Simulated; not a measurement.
# Ca2O4H4, r2SCAN: a self-consistent calculation at fixed positions

Program: an electronic-structure code (development build), plane waves with its own PAW datasets. The cell is strained, with displaced atoms. It was generated, and needn't be a real material. It carries a charge of -1 e.

## Input

Lengths are in Å, energies in eV and positions fractional. Keys for the starting density, mixing and convergence are left out.

```yaml
crystal:
  lattice:
    - [1.820579, 3.119942, -5.045247]
    - [-3.603013, 0.019951, 0.02661]
    - [1.747867, 3.113563, 5.014594]
  atoms:
    - { symbol: Ca, position: [0.99979, 0.001532, 0.991702], spin: 0.1 }
    - { symbol: Ca, position: [0.492354, 0.995337, 0.496892], spin: 0.1 }
    - { symbol: O, position: [0.460848, 0.345461, 0.211143], spin: 0.1 }
    - { symbol: O, position: [0.962548, 0.321239, 0.701928], spin: 0.1 }
    - { symbol: O, position: [0.045815, 0.681559, 0.303078], spin: 0.1 }
    - { symbol: O, position: [0.534907, 0.658791, 0.789878], spin: 0.1 }
    - { symbol: H, position: [0.048719, 0.322916, 0.601688], spin: 0.1 }
    - { symbol: H, position: [0.552764, 0.318032, 0.093787], spin: 0.1 }
    - { symbol: H, position: [0.442281, 0.668938, 0.89147], spin: 0.1 }
    - { symbol: H, position: [0.947764, 0.665614, 0.39054], spin: 0.1 }
kpoints:
  mp_grid: { grid: [4, 6, 4], shift: [0.0, 0.5, 0.0] }
magnetization:
  spin_polarized: true
scf:
  occupations: { method: fermi_dirac, width: 0.0458 }
hamiltonian:
  pseudopotentials: { kind: paw }
  xc: r2scan
basis:
  ecutwfc: 500
total_charge: -1.0
```

## Result

- Free energy: -5982.5216 eV per cell, -598.2522 eV per atom (its zero depends on the PAW datasets)
- Energy extrapolated to zero smearing: -5982.5135 eV per cell
- Valence electrons: 49
- k-points at the start of the run: 48
- Spin: collinear, with every site's spin moment under 0.01 μB

Electrons near each atom are the smooth valence density's integral over a sphere (radii in Å: Ca 1.40, O 0.95, H 0.66). The spheres may overlap, only waves up to 11 Å⁻¹ are summed, and the values aren't ionic charges.

| Atom | Electrons |
|---|---|
| Ca 1 | 8.53 |
| Ca 2 | 8.56 |
| O 3 | 5.80 |
| O 4 | 5.91 |
| O 5 | 5.91 |
| O 6 | 5.86 |
| H 7 | 1.14 |
| H 8 | 0.86 |
| H 9 | 1.04 |
| H 10 | 1.15 |

Long-wave Fourier components of the smooth valence density, as the integral over the cell of the density times exp(-iG·r), in electrons:

| h k l | d, Å | Re | Im |
|---|---|---|---|
| 1 0 0 | 5.314 | -0.10 | -0.80 |
| 0 0 1 | 5.307 | -0.72 | 0.33 |
| 1 0 -1 | 5.029 | 11.7 | -0.08 |
| 1 -1 0 | 3.408 | 0.76 | 0.24 |
| 0 1 -1 | 3.376 | -0.59 | -0.58 |
| 0 1 0 | 3.137 | 1.53 | 0.17 |
| 1 0 1 | 3.127 | 1.01 | 0.83 |
| 1 -1 1 | 3.107 | 1.16 | 0.63 |
| 2 0 -1 | 2.957 | -0.10 | -0.87 |
| 1 0 -2 | 2.953 | 0.17 | -0.45 |
| 1 -1 -1 | 2.676 | 26.4 | -0.10 |
| 2 -1 0 | 2.659 | -3.67 | 0.40 |
| 2 0 0 | 2.657 | 26.3 | 0.34 |
| 0 0 2 | 2.654 | -3.53 | 1.02 |

This state isn't known to be the ground state.
